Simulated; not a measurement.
# Ca2Na2C3O9, PBEsol: a self-consistent calculation at fixed positions

Program: an electronic-structure code (development build), plane waves with its own PAW datasets. The cell is a slab in vacuum. It was generated, and needn't be a real material.

## Input

Lengths are in Å, energies in eV and positions fractional. Keys for the starting density, mixing and convergence are left out.

```yaml
crystal:
  lattice:
    - [6.706834, 0.0, 0.0]
    - [0.085605, -5.07499, 0.0]
    - [0.0, 0.0, 18.658122]
  atoms:
    - { symbol: Ca, position: [0.555603, 0.467583, 0.170277] }
    - { symbol: Ca, position: [0.170531, 0.488815, 0.027133] }
    - { symbol: Na, position: [0.828465, 0.985473, 0.076775] }
    - { symbol: Na, position: [0.227951, 0.464238, 0.298654] }
    - { symbol: C, position: [0.551841, 0.979014, 0.250648] }
    - { symbol: C, position: [0.388447, 0.994858, 0.057453] }
    - { symbol: O, position: [0.62535, 0.97194, 0.189194] }
    - { symbol: O, position: [0.194223, 0.98619, 0.058742] }
    - { symbol: O, position: [0.508226, 0.733229, 0.283792] }
    - { symbol: O, position: [0.485104, 0.201367, 0.057034] }
    - { symbol: O, position: [0.495776, 0.189736, 0.283469] }
    - { symbol: O, position: [0.480179, 0.767526, 0.057003] }
    - { symbol: C, position: [0.998111, 0.480857, 0.172545] }
    - { symbol: O, position: [0.893126, 0.488333, 0.112123] }
    - { symbol: O, position: [0.909966, 0.479866, 0.230897] }
    - { symbol: O, position: [0.189562, 0.478041, 0.165844] }
kpoints:
  mp_grid: { grid: [3, 4, 1], shift: [0.0, 0.0, 0.0] }
magnetization:
  spin_polarized: false
scf:
  occupations: { method: fermi_dirac }
  lower_state_search: "off"
hamiltonian:
  pseudopotentials: { kind: paw }
  xc: pbesol
basis:
  ecutwfc: 420
```

## Result

- Free energy: -12333.6782 eV per cell, -770.8549 eV per atom (its zero depends on the PAW datasets)
- Energy extrapolated to zero smearing: -12333.6459 eV per cell
- Valence electrons: 104
- k-points at the start of the run: 7
- Spin: not polarised

Electrons near each atom are the smooth valence density's integral over a sphere (radii in Å: Ca 1.40, Na 1.40, C 1.06, O 0.95). The spheres may overlap, only waves up to 11 Å⁻¹ are summed, and the values aren't ionic charges.

| Atom | Electrons |
|---|---|
| Ca 1 | 8.40 |
| Ca 2 | 8.36 |
| Na 3 | 8.21 |
| Na 4 | 8.28 |
| C 5 | 5.70 |
| C 6 | 6.06 |
| O 7 | 5.99 |
| O 8 | 5.90 |
| O 9 | 5.72 |
| O 10 | 6.00 |
| O 11 | 5.91 |
| O 12 | 5.91 |
| C 13 | 6.02 |
| O 14 | 5.90 |
| O 15 | 5.97 |
| O 16 | 5.93 |

Long-wave Fourier components of the smooth valence density, as its integral over the cell times exp(-iG·r), in electrons:

| h k l | d, Å | Re | Im |
|---|---|---|---|
| 0 0 1 | 18.658 | 49.6 | -70.4 |
| 0 0 2 | 9.329 | -11.1 | -41.7 |
| 1 0 0 | 6.706 | -15.3 | -7.33 |
| 1 0 1 | 6.311 | -0.88 | 9.92 |
| 1 0 -1 | 6.311 | -0.15 | -16.7 |
| 0 0 3 | 6.219 | 3.60 | -9.22 |
| 1 0 2 | 5.445 | 16.0 | -9.54 |
| 1 0 -2 | 5.445 | 2.68 | -5.92 |
| 0 1 0 | 5.075 | -13.8 | -2.71 |
| 0 1 1 | 4.897 | -1.89 | 14.6 |
| 0 1 -1 | 4.897 | 3.49 | -14.6 |
| 0 0 4 | 4.665 | 11.1 | -26.3 |
| 1 0 3 | 4.560 | -7.69 | -25.5 |
| 1 0 -3 | 4.560 | -4.12 | -10.5 |

This state isn't known to be the ground state.
